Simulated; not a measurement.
# Ca6Al14Ag4, a composed functional: a self-consistent calculation at fixed positions

Program: an electronic-structure code (development build), plane waves with its own PAW datasets. The cell is strained, with displaced atoms. It was generated, and needn't be a real material.

## Input

Lengths are in Å, energies in eV and positions fractional. Keys for the starting density, mixing and convergence are left out.

```yaml
crystal:
  lattice:
    - [8.429732, 4.900769, -0.02392]
    - [-2.760744, 4.815609, 0.07771]
    - [2.729087, 1.729649, 8.854675]
  atoms:
    - { symbol: Ca, position: [0.326221, 0.485012, 0.446092] }
    - { symbol: Ca, position: [0.853555, 0.956105, 0.43881] }
    - { symbol: Ca, position: [0.160088, 0.997428, 0.59748] }
    - { symbol: Ca, position: [0.659886, 0.550786, 0.569481] }
    - { symbol: Al, position: [0.149082, 0.666321, 0.239489] }
    - { symbol: Al, position: [0.621758, 0.176559, 0.269032] }
    - { symbol: Al, position: [0.393709, 0.98008, 0.256479] }
    - { symbol: Al, position: [0.93659, 0.525283, 0.251632] }
    - { symbol: Al, position: [0.150711, 0.219482, 0.289523] }
    - { symbol: Al, position: [0.689682, 0.839651, 0.248901] }
    - { symbol: Al, position: [0.128291, 0.531252, 0.705056] }
    - { symbol: Al, position: [0.544406, 0.020972, 0.745528] }
    - { symbol: Al, position: [0.34134, 0.791046, 0.752877] }
    - { symbol: Al, position: [0.817083, 0.225246, 0.803064] }
    - { symbol: Al, position: [0.359744, 0.253663, 0.762362] }
    - { symbol: Al, position: [0.835436, 0.749861, 0.742803] }
    - { symbol: Al, position: [0.000723, 0.4784, 0.484443] }
    - { symbol: Al, position: [0.522072, 0.023718, 0.515448] }
    - { symbol: Ca, position: [0.982191, 0.999169, 0.007826] }
    - { symbol: Ca, position: [0.476494, 0.467921, 0.010912] }
    - { symbol: Ag, position: [0.192387, 0.497919, 0.014391] }
    - { symbol: Ag, position: [0.653661, 0.014178, 0.054643] }
    - { symbol: Ag, position: [0.345467, 0.017355, 0.015091] }
    - { symbol: Ag, position: [0.826079, 0.486679, 0.004527] }
kpoints:
  mp_grid: { grid: [2, 3, 2], shift: [0.0, 0.0, 0.0] }
magnetization:
  spin_polarized: false
scf:
  occupations: { method: fermi_dirac }
  lower_state_search: "off"
hamiltonian:
  pseudopotentials: { kind: paw }
  xc:
    exchange: { pbe: { weight: 1.0, kappa: 1.215, mu: 0.1136 } }
    correlation: pbesol
basis:
  ecutwfc: 420
```

## Result

- Free energy: -48137.5143 eV per cell, -2005.7298 eV per atom (its zero depends on the PAW datasets)
- Energy extrapolated to zero smearing: -48137.3389 eV per cell
- Valence electrons: 178
- k-points at the start of the run: 8
- Spin: not polarised

Electrons near each atom are the smooth valence density's integral over a sphere (radii in Å: Ca 1.40, Al 1.40, Ag 1.40). The spheres may overlap, only waves up to 11 Å⁻¹ are summed, and the values aren't ionic charges.

| Atom | Electrons |
|---|---|
| Ca 1 | 8.65 |
| Ca 2 | 8.64 |
| Ca 3 | 8.63 |
| Ca 4 | 8.57 |
| Al 5 | 2.64 |
| Al 6 | 2.89 |
| Al 7 | 2.24 |
| Al 8 | 2.32 |
| Al 9 | 2.25 |
| Al 10 | 2.75 |
| Al 11 | 2.10 |
| Al 12 | 2.56 |
| Al 13 | 2.30 |
| Al 14 | 2.07 |
| Al 15 | 2.39 |
| Al 16 | 1.98 |
| Al 17 | 2.31 |
| Al 18 | 2.45 |
| Ca 19 | 8.42 |
| Ca 20 | 8.50 |
| Ag 21 | 18.29 |
| Ag 22 | 18.54 |
| Ag 23 | 18.26 |
| Ag 24 | 18.12 |

Long-wave Fourier components of the smooth valence density, as its integral over the cell times exp(-iG·r), in electrons:

| h k l | d, Å | Re | Im |
|---|---|---|---|
| 1 0 0 | 9.169 | -5.17 | -3.09 |
| 0 0 1 | 8.860 | 50.4 | -8.51 |
| 1 0 1 | 7.843 | -2.16 | 0.49 |
| 0 1 0 | 5.549 | 2.26 | -2.58 |
| 1 0 -1 | 5.504 | -9.17 | -2.51 |
| 2 0 1 | 4.791 | -7.92 | 9.32 |
| 0 1 1 | 4.763 | -1.26 | -13.1 |
| 1 -1 0 | 4.755 | -6.45 | 0.23 |
| 1 1 0 | 4.739 | -13.8 | 9.04 |
| 1 0 2 | 4.657 | -0.68 | 5.34 |
| 0 1 -1 | 4.645 | 1.19 | -5.47 |
| 2 0 0 | 4.585 | -29.4 | 5.71 |
| 1 1 1 | 4.576 | -6.37 | 9.10 |
| 1 -1 1 | 4.485 | -18.5 | 3.95 |

This state isn't known to be the ground state.
